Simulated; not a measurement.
# Ge8Li4Ca4, a composed functional: a self-consistent calculation at fixed positions

Program: an electronic-structure code (development build), plane waves with its own PAW datasets. The cell is a known structure type with other elements put in, at an estimated volume, with no exact symmetry. It was generated, and needn't be a real material.

## Input

Lengths are in Å, energies in eV and positions fractional. Keys for the starting density, mixing and convergence are left out.

```yaml
crystal:
  lattice:
    - [8.05429626, 0.15317529, 0.15018267]
    - [0.07459409, 4.03525645, 0.0450742]
    - [0.20042945, 0.12352436, 11.03770417]
  atoms:
    - { symbol: Ge, position: [0.645985, 0.308811, 0.676964] }
    - { symbol: Ge, position: [0.864422, 0.756188, 0.149147] }
    - { symbol: Ge, position: [0.129273, 0.217771, 0.845279] }
    - { symbol: Ge, position: [0.346046, 0.77347, 0.324275] }
    - { symbol: Li, position: [0.988435, 0.207197, 0.614991] }
    - { symbol: Li, position: [0.495607, 0.735034, 0.104229] }
    - { symbol: Li, position: [0.523432, 0.234671, 0.866125] }
    - { symbol: Li, position: [0.995814, 0.735315, 0.368039] }
    - { symbol: Ge, position: [0.239722, 0.273925, 0.432725] }
    - { symbol: Ge, position: [0.261422, 0.653561, 0.931223] }
    - { symbol: Ge, position: [0.74261, 0.231207, 0.052094] }
    - { symbol: Ge, position: [0.760632, 0.752227, 0.569129] }
    - { symbol: Ca, position: [0.097176, 0.266756, 0.136379] }
    - { symbol: Ca, position: [0.378859, 0.769724, 0.617044] }
    - { symbol: Ca, position: [0.642791, 0.206565, 0.343537] }
    - { symbol: Ca, position: [0.866768, 0.748059, 0.853851] }
kpoints:
  mp_grid: { grid: [3, 5, 2], shift: [0.5, 0.5, 0.0] }
magnetization:
  spin_polarized: false
scf:
  occupations: { method: methfessel_paxton, width: 0.0104 }
  lower_state_search: "off"
hamiltonian:
  pseudopotentials: { kind: paw }
  xc: { exchange: rpw86, correlation: vwn5 }
basis:
  ecutwfc: 420
```

## Result

- Free energy: -43170.1106 eV per cell, -2698.1319 eV per atom (its zero depends on the PAW datasets)
- Energy extrapolated to zero smearing: -43170.1105 eV per cell
- Valence electrons: 164
- k-points at the start of the run: 16
- Spin: not polarised

Electrons near each atom are the smooth valence density's integral over a sphere (radii in Å: Ge 1.40, Li 1.40, Ca 1.40). The spheres may overlap, only waves up to 11 Å⁻¹ are summed, and the values aren't ionic charges.

| Atom | Electrons |
|---|---|
| Ge 1 | 13.14 |
| Ge 2 | 13.18 |
| Ge 3 | 13.09 |
| Ge 4 | 13.05 |
| Li 5 | 2.57 |
| Li 6 | 2.56 |
| Li 7 | 2.76 |
| Li 8 | 2.61 |
| Ge 9 | 13.04 |
| Ge 10 | 13.04 |
| Ge 11 | 13.09 |
| Ge 12 | 13.06 |
| Ca 13 | 8.56 |
| Ca 14 | 8.46 |
| Ca 15 | 8.40 |
| Ca 16 | 8.49 |

Long-wave Fourier components of the smooth valence density, as its integral over the cell times exp(-iG·r), in electrons:

| h k l | d, Å | Re | Im |
|---|---|---|---|
| 0 0 1 | 11.030 | 3.85 | 0.81 |
| 1 0 0 | 8.046 | 3.74 | 2.91 |
| 1 0 1 | 6.615 | 18.1 | 1.43 |
| 1 0 -1 | 6.391 | 25.7 | 3.74 |
| 0 0 2 | 5.515 | 5.88 | 0.77 |
| 1 0 2 | 4.628 | 47.2 | -1.67 |
| 1 0 -2 | 4.474 | -43.0 | -1.51 |
| 0 1 0 | 4.032 | -4.12 | -0.64 |
| 2 0 0 | 4.023 | -44.4 | 0.68 |
| 2 0 1 | 3.824 | 17.8 | -1.56 |
| 0 1 1 | 3.814 | 3.26 | -8.95 |
| 0 1 -1 | 3.761 | -9.40 | 2.07 |
| 2 0 -1 | 3.736 | -11.5 | -0.92 |
| 0 0 3 | 3.677 | 2.22 | 2.86 |

This state isn't known to be the ground state.
